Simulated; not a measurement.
# K2F6Cu2, a composed functional: a self-consistent calculation at fixed positions

Program: an electronic-structure code (development build), plane waves with its own PAW datasets. The cell is strained, with displaced atoms. It was generated, and needn't be a real material.

## Input

Lengths are in Å, energies in eV and positions fractional. Keys for the starting density, mixing and convergence are left out.

```yaml
crystal:
  lattice:
    - [-2.861468, 2.926213, 3.978012]
    - [2.943197, -2.87024, 3.997258]
    - [2.897787, 2.906558, -3.93619]
  atoms:
    - { symbol: K, position: [0.000651, 0.007312, 0.997144] }
    - { symbol: K, position: [0.496362, 0.504378, 0.998356] }
    - { symbol: F, position: [0.709203, 0.221873, 0.926607] }
    - { symbol: F, position: [0.228387, 0.282463, 0.494648] }
    - { symbol: F, position: [0.267573, 0.784615, 0.058324] }
    - { symbol: F, position: [0.766097, 0.720138, 0.49415] }
    - { symbol: Cu, position: [0.503504, 0.973348, 0.496404] }
    - { symbol: Cu, position: [0.995285, 0.484237, 0.489326] }
    - { symbol: F, position: [0.726426, 0.221481, 0.464651] }
    - { symbol: F, position: [0.249706, 0.743445, 0.482861] }
kpoints:
  mp_grid: { grid: [4, 4, 4], shift: [0.0, 0.5, 0.0] }
magnetization:
  spin_polarized: false
scf:
  occupations: { method: fermi_dirac }
  lower_state_search: "off"
hamiltonian:
  pseudopotentials: { kind: paw }
  xc: { exchange: slater, correlation: none }
basis:
  ecutwfc: 420
```

## Result

- Free energy: -20535.3162 eV per cell, -2053.5316 eV per atom (its zero depends on the PAW datasets)
- Energy extrapolated to zero smearing: -20535.2766 eV per cell
- Valence electrons: 98
- k-points at the start of the run: 32
- Spin: not polarised

Electrons near each atom are the smooth valence density's integral over a sphere (radii in Å: K 1.40, F 0.96, Cu 1.40). The spheres may overlap, only waves up to 11 Å⁻¹ are summed, and the values aren't ionic charges.

| Atom | Electrons |
|---|---|
| K 1 | 8.55 |
| K 2 | 8.53 |
| F 3 | 6.77 |
| F 4 | 6.77 |
| F 5 | 6.76 |
| F 6 | 6.75 |
| Cu 7 | 19.45 |
| Cu 8 | 19.02 |
| F 9 | 6.61 |
| F 10 | 6.63 |

Long-wave Fourier components of the smooth valence density, as the integral over the cell of the density times exp(-iG·r), in electrons:

| h k l | d, Å | Re | Im |
|---|---|---|---|
| 0 1 0 | 4.758 | 0.72 | 1.05 |
| 1 0 0 | 4.739 | -1.73 | 0.46 |
| 0 1 -1 | 4.676 | -0.24 | -1.93 |
| 1 0 -1 | 4.666 | 1.57 | -0.28 |
| 0 0 1 | 4.152 | -32.6 | -3.19 |
| 1 -1 0 | 4.102 | -31.9 | 4.31 |
| 1 1 -1 | 3.987 | 56.5 | 1.90 |
| 1 -1 -1 | 2.920 | 28.2 | -7.07 |
| 1 -1 1 | 2.916 | 28.5 | -2.43 |
| 1 1 0 | 2.912 | -8.46 | -1.77 |
| 0 2 -1 | 2.865 | -7.80 | -6.05 |
| 2 0 -1 | 2.852 | -8.01 | -0.09 |
| 1 1 -2 | 2.841 | -8.83 | -3.16 |
| 0 1 1 | 2.511 | 6.39 | -0.49 |

This state isn't known to be the ground state.
